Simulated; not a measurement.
# Ba4Sn2S8, r2SCAN: a self-consistent calculation at fixed positions

Program: an electronic-structure code (development build), plane waves with its own PAW datasets. The cell is a known structure type with other elements put in, then strained and with its atoms displaced. It was generated, and needn't be a real material.

## Input

Lengths are in Å, energies in eV and positions fractional. Keys for the starting density, mixing and convergence are left out.

```yaml
crystal:
  lattice:
    - [6.835627, 0.105931, 0.216699]
    - [0.107415, 6.952579, -0.009583]
    - [-2.669817, -0.057242, 8.283967]
  atoms:
    - { symbol: Ba, position: [0.288597, 0.248449, 0.085195] }
    - { symbol: Ba, position: [0.691066, 0.747832, 0.902934] }
    - { symbol: Ba, position: [0.188803, 0.268923, 0.542322] }
    - { symbol: Ba, position: [0.788448, 0.748331, 0.460257] }
    - { symbol: Sn, position: [0.785668, 0.25878, 0.717429] }
    - { symbol: Sn, position: [0.216707, 0.745891, 0.298761] }
    - { symbol: S, position: [0.633053, 0.241556, 0.448268] }
    - { symbol: S, position: [0.354553, 0.74566, 0.56156] }
    - { symbol: S, position: [0.979014, 0.490692, 0.218938] }
    - { symbol: S, position: [0.009772, 0.981164, 0.761722] }
    - { symbol: S, position: [0.991616, 0.498728, 0.775445] }
    - { symbol: S, position: [0.984927, 0.007425, 0.238507] }
    - { symbol: S, position: [0.584991, 0.26079, 0.861865] }
    - { symbol: S, position: [0.401842, 0.76025, 0.130108] }
kpoints:
  mp_grid: { grid: [3, 3, 2], shift: [0.5, 0.5, 0.5] }
magnetization:
  spin_polarized: false
scf:
  occupations: { method: fermi_dirac }
  lower_state_search: "off"
hamiltonian:
  pseudopotentials: { kind: paw }
  xc: r2scan
basis:
  ecutwfc: 500
```

## Result

- Free energy: -43202.9091 eV per cell, -3085.9221 eV per atom (its zero depends on the PAW datasets)
- Energy extrapolated to zero smearing: -43202.9091 eV per cell
- Valence electrons: 116
- k-points at the start of the run: 9
- Spin: not polarised

Electrons near each atom are the smooth valence density's integral over a sphere (radii in Å: Ba 1.40, Sn 1.40, S 1.32). The spheres may overlap, only waves up to 11 Å⁻¹ are summed, and the values aren't ionic charges.

| Atom | Electrons |
|---|---|
| Ba 1 | 7.30 |
| Ba 2 | 7.31 |
| Ba 3 | 7.34 |
| Ba 4 | 7.34 |
| Sn 5 | 12.97 |
| Sn 6 | 12.77 |
| S 7 | 5.41 |
| S 8 | 5.47 |
| S 9 | 5.39 |
| S 10 | 5.39 |
| S 11 | 5.58 |
| S 12 | 5.41 |
| S 13 | 5.61 |
| S 14 | 5.50 |

Long-wave Fourier components of the smooth valence density, as its integral over the cell times exp(-iG·r), in electrons:

| h k l | d, Å | Re | Im |
|---|---|---|---|
| 0 0 1 | 8.364 | -8.88 | 1.47 |
| 0 1 0 | 6.950 | -1.89 | 0.08 |
| 1 0 0 | 6.571 | 10.8 | 0.55 |
| 1 0 -1 | 6.041 | 20.1 | 0.70 |
| 0 1 -1 | 5.357 | -21.0 | 0.11 |
| 0 1 1 | 5.334 | 20.8 | -2.42 |
| 1 1 0 | 4.844 | 9.14 | -1.79 |
| 1 -1 0 | 4.708 | -10.1 | 0.64 |
| 1 1 -1 | 4.627 | -11.2 | -1.92 |
| 1 0 1 | 4.588 | -28.3 | -0.04 |
| 1 -1 -1 | 4.495 | 8.08 | -1.12 |
| 0 0 2 | 4.182 | -14.2 | 1.27 |
| 1 0 -2 | 4.075 | -7.96 | -1.28 |
| 1 1 1 | 3.860 | -3.29 | -1.02 |

This state isn't known to be the ground state.
